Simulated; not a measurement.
# S2MnNi2, PBE: a self-consistent calculation at fixed positions

Program: an electronic-structure code (development build), plane waves with its own PAW datasets. The cell is a known structure type with other elements put in, then strained and with its atoms displaced. It was generated, and needn't be a real material.

## Input

Lengths are in Å, energies in eV and positions fractional. Keys for the starting density, mixing and convergence are left out.

```yaml
crystal:
  lattice:
    - [-0.044247, 3.45894, -0.064374]
    - [3.449659, -0.044247, 0.072919]
    - [1.579324, 1.816269, -5.933592]
  atoms:
    - { symbol: S, position: [0.35281, 0.324952, 0.288033] }
    - { symbol: S, position: [0.671726, 0.602818, 0.747433] }
    - { symbol: Mn, position: [0.936455, 0.050437, 0.027349] }
    - { symbol: Ni, position: [0.674923, 0.170483, 0.469919] }
    - { symbol: Ni, position: [0.268504, 0.73513, 0.485109] }
kpoints:
  mp_grid: { grid: [6, 5, 3], shift: [0.5, 0.0, 0.5] }
magnetization:
  spin_polarized: false
scf:
  occupations: { method: fermi_dirac }
  lower_state_search: "off"
hamiltonian:
  pseudopotentials: { kind: paw }
  xc: pbe
basis:
  ecutwfc: 420
```

## Result

- Free energy: -17378.7594 eV per cell, -3475.7519 eV per atom (its zero depends on the PAW datasets)
- Energy extrapolated to zero smearing: -17378.6158 eV per cell
- Valence electrons: 63
- k-points at the start of the run: 45
- Spin: not polarised

Electrons near each atom are the smooth valence density's integral over a sphere (radii in Å: S 1.32, Mn 1.40, Ni 1.38). The spheres may overlap, only waves up to 11 Å⁻¹ are summed, and the values aren't ionic charges.

| Atom | Electrons |
|---|---|
| S 1 | 6.31 |
| S 2 | 5.40 |
| Mn 3 | 13.92 |
| Ni 4 | 18.86 |
| Ni 5 | 18.76 |

Long-wave Fourier components of the smooth valence density, as its integral over the cell times exp(-iG·r), in electrons:

| h k l | d, Å | Re | Im |
|---|---|---|---|
| 0 0 1 | 5.931 | -20.8 | -6.81 |
| 1 0 1 | 3.351 | 15.3 | 6.42 |
| 0 1 0 | 3.347 | 12.1 | -2.66 |
| 1 0 0 | 3.287 | -1.31 | 3.09 |
| 0 1 1 | 3.274 | -0.80 | -8.63 |
| 0 0 2 | 2.966 | 30.8 | 5.20 |
| 0 1 -1 | 2.653 | 8.77 | -0.87 |
| 1 0 2 | 2.650 | 3.62 | -4.70 |
| 1 0 -1 | 2.557 | 17.3 | 5.41 |
| 0 1 2 | 2.547 | 16.4 | -1.69 |
| 1 -1 0 | 2.471 | -14.2 | 7.86 |
| 1 1 1 | 2.411 | -4.74 | -12.6 |
| 1 -1 1 | 2.327 | 30.7 | 5.13 |
| 1 -1 -1 | 2.237 | 26.7 | 0.85 |

This state isn't known to be the ground state.
